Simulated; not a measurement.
# Mn2Na6S4, PBE: a self-consistent calculation at fixed positions

Program: an electronic-structure code (development build), plane waves with its own PAW datasets. The cell is a known structure type with other elements put in, at an estimated volume. It was generated, and needn't be a real material.

## Input

Lengths are in Å, energies in eV and positions fractional. Keys for the starting density, mixing and convergence are left out.

```yaml
crystal:
  lattice:
    - [0.0, 0.0, 6.788706]
    - [6.280734, 0.0, 0.0]
    - [3.140367, 6.192627, -3.394353]
  atoms:
    - { symbol: Mn, position: [0.0, 0.0, 0.0] }
    - { symbol: Mn, position: [0.5, 0.0, 0.0] }
    - { symbol: Na, position: [0.25, 0.5, 0.0] }
    - { symbol: Na, position: [0.75, 0.5, 0.0] }
    - { symbol: S, position: [0.1303, 0.138, 0.2606] }
    - { symbol: S, position: [0.8697, 0.862, 0.7394] }
    - { symbol: S, position: [0.3697, 0.3986, 0.7394] }
    - { symbol: S, position: [0.6303, 0.6014, 0.2606] }
    - { symbol: Na, position: [0.4797, 0.7703, 0.4594] }
    - { symbol: Na, position: [0.0203, 0.2297, 0.5406] }
    - { symbol: Na, position: [0.5203, 0.2297, 0.5406] }
    - { symbol: Na, position: [0.9797, 0.7703, 0.4594] }
kpoints:
  mp_grid: { grid: [3, 3, 3], shift: [0.0, 0.0, 0.5] }
magnetization:
  spin_polarized: false
scf:
  occupations: { method: fermi_dirac }
  lower_state_search: "off"
hamiltonian:
  pseudopotentials: { kind: paw }
  xc: pbe
basis:
  ecutwfc: 420
```

## Result

- Free energy: -20328.3902 eV per cell, -1694.0325 eV per atom (its zero depends on the PAW datasets)
- Energy extrapolated to zero smearing: -20327.9401 eV per cell
- Valence electrons: 108
- k-points at the start of the run: 8
- Spin: not polarised

Electrons near each atom are the smooth valence density's integral over a sphere (radii in Å: Mn 1.40, Na 1.40, S 1.32). The spheres may overlap, only waves up to 11 Å⁻¹ are summed, and the values aren't ionic charges.

| Atom | Electrons |
|---|---|
| Mn 1 | 14.16 |
| Mn 2 | 14.16 |
| Na 3 | 8.34 |
| Na 4 | 8.34 |
| S 5 | 5.37 |
| S 6 | 5.37 |
| S 7 | 5.37 |
| S 8 | 5.37 |
| Na 9 | 8.36 |
| Na 10 | 8.36 |
| Na 11 | 8.36 |
| Na 12 | 8.36 |

Long-wave Fourier components of the smooth valence density, as its integral over the cell times exp(-iG·r), in electrons:

| h k l | d, Å | Re | Im |
|---|---|---|---|
| 0 0 1 | 6.193 | 10.6 | 0.00 |
| 0 1 0 | 5.602 | 13.2 | 0.00 |
| 0 1 1 | 5.602 | 13.2 | 0.00 |
| 1 1 1 | 3.698 | -14.3 | 0.00 |
| 1 1 -1 | 3.698 | 14.3 | 0.00 |
| 1 -1 0 | 3.698 | 14.3 | 0.00 |
| 1 -1 -2 | 3.698 | -14.3 | 0.00 |
| 0 1 2 | 3.450 | -1.03 | 0.00 |
| 0 1 -1 | 3.450 | -1.03 | 0.00 |
| 2 0 -1 | 3.394 | -6.77 | 0.00 |
| 0 2 1 | 3.140 | 50.7 | 0.00 |
| 0 0 2 | 3.096 | 46.9 | 0.00 |
| 2 0 0 | 2.977 | 32.3 | 0.00 |
| 2 0 -2 | 2.977 | 32.3 | 0.00 |

This state isn't known to be the ground state.
